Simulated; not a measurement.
# IrLa2In8, PBE: a self-consistent calculation at fixed positions

Program: an electronic-structure code (development build), plane waves with its own PAW datasets. The cell is a slab in vacuum. It was generated, and needn't be a real material.

## Input

Lengths are in Å, energies in eV and positions fractional. Keys for the starting density, mixing and convergence are left out.

```yaml
crystal:
  lattice:
    - [12.565986, 0.0, 0.0]
    - [-0.005205, -4.818529, 0.0]
    - [0.0, 0.0, 15.633668]
  atoms:
    - { symbol: Ir, position: [0.502182, 0.984098, 0.074537] }
    - { symbol: La, position: [0.817838, 0.004572, 0.090646] }
    - { symbol: La, position: [0.195498, 0.987568, 0.07766] }
    - { symbol: In, position: [0.006297, 0.008616, 0.229951] }
    - { symbol: In, position: [0.003646, 0.504008, 0.071342] }
    - { symbol: In, position: [0.622765, 0.503712, 0.081696] }
    - { symbol: In, position: [0.613522, 0.028841, 0.238312] }
    - { symbol: In, position: [0.395103, 0.490934, 0.079049] }
    - { symbol: In, position: [0.383315, 0.006162, 0.22613] }
    - { symbol: In, position: [0.786213, 0.507943, 0.229076] }
    - { symbol: In, position: [0.194398, 0.476751, 0.235442] }
kpoints:
  mp_grid: { grid: [2, 4, 1], shift: [0.5, 0.5, 0.0] }
magnetization:
  spin_polarized: false
scf:
  occupations: { method: fermi_dirac }
  lower_state_search: "off"
hamiltonian:
  pseudopotentials: { kind: paw }
  xc: pbe
basis:
  ecutwfc: 420
```

## Result

- Free energy: -69216.3467 eV per cell, -6292.3952 eV per atom (its zero depends on the PAW datasets)
- Energy extrapolated to zero smearing: -69216.1739 eV per cell
- Valence electrons: 143
- k-points at the start of the run: 4
- Spin: not polarised

Electrons near each atom are the smooth valence density's integral over a sphere (radii in Å: Ir 1.40, La 1.40, In 1.40). The spheres may overlap, only waves up to 11 Å⁻¹ are summed, and the values aren't ionic charges.

| Atom | Electrons |
|---|---|
| Ir 1 | 15.80 |
| La 2 | 8.20 |
| La 3 | 8.16 |
| In 4 | 11.34 |
| In 5 | 11.42 |
| In 6 | 11.49 |
| In 7 | 11.38 |
| In 8 | 11.50 |
| In 9 | 11.40 |
| In 10 | 11.37 |
| In 11 | 11.33 |

Long-wave Fourier components of the smooth valence density, as its integral over the cell times exp(-iG·r), in electrons:

| h k l | d, Å | Re | Im |
|---|---|---|---|
| 0 0 1 | 15.634 | 73.8 | -98.9 |
| 1 0 0 | 12.566 | -14.4 | 0.45 |
| 1 0 1 | 9.794 | -12.1 | 6.27 |
| 1 0 -1 | 9.794 | -13.8 | -6.30 |
| 0 0 2 | 7.817 | -19.2 | -71.4 |
| 1 0 2 | 6.637 | -7.77 | 10.8 |
| 1 0 -2 | 6.637 | -9.70 | -12.5 |
| 2 0 0 | 6.283 | 12.9 | -3.35 |
| 2 0 1 | 5.830 | 12.6 | -2.09 |
| 2 0 -1 | 5.830 | 18.5 | 2.71 |
| 0 0 3 | 5.211 | -12.4 | -11.0 |
| 2 0 2 | 4.897 | 17.0 | -9.29 |
| 2 0 -2 | 4.897 | 14.3 | 14.3 |
| 0 1 0 | 4.819 | 7.11 | -2.12 |

This state isn't known to be the ground state.
